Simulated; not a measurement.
# Bi2O4BrEr, PBE: a self-consistent calculation at fixed positions

Program: an electronic-structure code (development build), plane waves with its own PAW datasets. The cell is strained, with displaced atoms. It was generated, and needn't be a real material.

## Input

Lengths are in Å, energies in eV and positions fractional. Keys for the starting density, mixing and convergence are left out.

```yaml
crystal:
  lattice:
    - [3.865133, -0.030578, -0.003795]
    - [-0.030578, 3.84317, 0.05745]
    - [-0.008988, 0.136071, 9.23162]
  atoms:
    - { symbol: Bi, position: [0.466374, 0.491756, 0.73789] }
    - { symbol: Bi, position: [0.433554, 0.521301, 0.246393] }
    - { symbol: O, position: [0.546418, 0.988491, 0.853623] }
    - { symbol: O, position: [0.987185, 0.531104, 0.85599] }
    - { symbol: O, position: [0.485612, 0.035383, 0.136423] }
    - { symbol: O, position: [0.988318, 0.540467, 0.120125] }
    - { symbol: Br, position: [0.064272, 0.055739, 0.497002] }
    - { symbol: Er, position: [0.978924, 0.016382, 0.004044] }
kpoints:
  mp_grid: { grid: [5, 5, 2], shift: [0.5, 0.5, 0.5] }
magnetization:
  spin_polarized: false
scf:
  occupations: { method: fermi_dirac }
  lower_state_search: "off"
hamiltonian:
  pseudopotentials: { kind: paw }
  xc: pbe
basis:
  ecutwfc: 420
```

## Result

- Free energy: -41935.4321 eV per cell, -5241.9290 eV per atom (its zero depends on the PAW datasets)
- Energy extrapolated to zero smearing: -41935.1448 eV per cell
- Valence electrons: 83
- k-points at the start of the run: 25
- Spin: not polarised

Electrons near each atom are the smooth valence density's integral over a sphere (radii in Å: Bi 1.40, O 0.95, Br 1.40, Er 1.40). The spheres may overlap, only waves up to 11 Å⁻¹ are summed, and the values aren't ionic charges.

| Atom | Electrons |
|---|---|
| Bi 1 | 12.78 |
| Bi 2 | 12.84 |
| O 3 | 5.71 |
| O 4 | 5.69 |
| O 5 | 5.75 |
| O 6 | 5.78 |
| Br 7 | 6.06 |
| Er 8 | 20.28 |

Long-wave Fourier components of the smooth valence density, as its integral over the cell times exp(-iG·r), in electrons:

| h k l | d, Å | Re | Im |
|---|---|---|---|
| 0 0 1 | 9.229 | 28.9 | 0.18 |
| 0 0 2 | 4.614 | -2.06 | -3.12 |
| 1 0 0 | 3.865 | 2.13 | -3.60 |
| 0 1 0 | 3.841 | 1.28 | -0.82 |
| 0 1 1 | 3.584 | 13.3 | -0.07 |
| 1 0 -1 | 3.567 | 16.9 | 5.30 |
| 1 0 1 | 3.563 | 10.3 | 4.19 |
| 0 1 -1 | 3.510 | 12.0 | 1.46 |
| 0 0 3 | 3.076 | -2.21 | -3.51 |
| 0 1 2 | 2.996 | 30.5 | -2.27 |
| 1 0 -2 | 2.965 | 34.4 | 4.11 |
| 1 0 2 | 2.961 | 30.5 | 6.11 |
| 0 1 -2 | 2.910 | 31.8 | -4.05 |
| 1 -1 0 | 2.746 | 12.5 | 5.58 |

This state isn't known to be the ground state.
